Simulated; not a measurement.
# KGdS2, r2SCAN with spin-orbit coupling: a self-consistent calculation at fixed positions

Program: an electronic-structure code (development build), plane waves with its own PAW datasets. The cell is a known structure type with other elements put in, at an estimated volume. It was generated, and needn't be a real material.

## Input

Lengths are in Å, energies in eV and positions fractional. Keys for the starting density, mixing and convergence are left out.

```yaml
crystal:
  lattice:
    - [2.076511, 3.596619, 0.0]
    - [-2.076511, 3.596619, 0.0]
    - [0.0, -2.397746, 7.359121]
  atoms:
    - { symbol: K, position: [0.0, 0.0, 0.0] }
    - { symbol: Gd, position: [0.5, 0.5, 0.5], spin: 7, spin_axis: [0.0, -0.30979, 0.9508] }
    - { symbol: S, position: [0.2352, 0.2352, 0.7056] }
    - { symbol: S, position: [0.7648, 0.7648, 0.2944] }
kpoints:
  mp_grid: { grid: [5, 5, 3], shift: [0.0, 0.0, 0.5] }
magnetization:
  noncollinear: true
  spin_orbit: true
scf:
  occupations: { method: fermi_dirac }
hamiltonian:
  pseudopotentials: { kind: paw_fr }
  xc: r2scan
basis:
  ecutwfc: 500
```

## Result

- Free energy: -12688.9636 eV per cell, -3172.2409 eV per atom (its zero depends on the PAW datasets)
- Energy extrapolated to zero smearing: -12688.9636 eV per cell
- Valence electrons: 39
- k-points at the start of the run: 24
- Spin: spinor wavefunctions
- Total spin moment of the cell: about (0.0, -2.2, 6.6) μB

Electrons near each atom are the smooth valence density's integral over a sphere (radii in Å: K 1.40, Gd 1.40, S 1.32). The spheres may overlap, only waves up to 11 Å⁻¹ are summed, and the values aren't ionic charges. The spin moments are the program's own, under a smooth weight round each atom that overlaps its neighbours', so an atom can show some of a neighbour's spin and they needn't add up to the total.

| Atom | Electrons | Spin moment (x, y, z), μB |
|---|---|---|
| K 1 | 7.84 | 0.00, 0.00, 0.00 |
| Gd 2 | 15.55 | 0.00, -2.07, 6.36 |
| S 3 | 5.38 | 0.00, 0.01, -0.02 |
| S 4 | 5.38 | 0.00, 0.01, -0.02 |

Long-wave Fourier components of the smooth valence density, as its integral over the cell times exp(-iG·r), in electrons:

| h k l | d, Å | Re | Im |
|---|---|---|---|
| 0 0 1 | 7.359 | -11.0 | 0.00 |
| 0 0 2 | 3.680 | 11.8 | 0.00 |
| 0 1 0 | 3.550 | -5.28 | 0.00 |
| 1 0 0 | 3.550 | -5.28 | 0.00 |
| 1 1 -1 | 3.550 | -5.28 | 0.00 |
| 0 1 -1 | 3.420 | 10.6 | 0.00 |
| 1 0 -1 | 3.420 | 10.6 | 0.00 |
| 1 1 0 | 3.420 | 10.6 | 0.00 |
| 0 1 1 | 3.013 | 20.6 | 0.00 |
| 1 0 1 | 3.013 | 20.6 | 0.00 |
| 1 1 -2 | 3.013 | 20.6 | 0.00 |
| 0 1 -2 | 2.789 | -2.90 | 0.00 |
| 1 0 -2 | 2.789 | -2.90 | 0.00 |
| 1 1 1 | 2.789 | -2.90 | 0.00 |

This state isn't known to be the ground state.
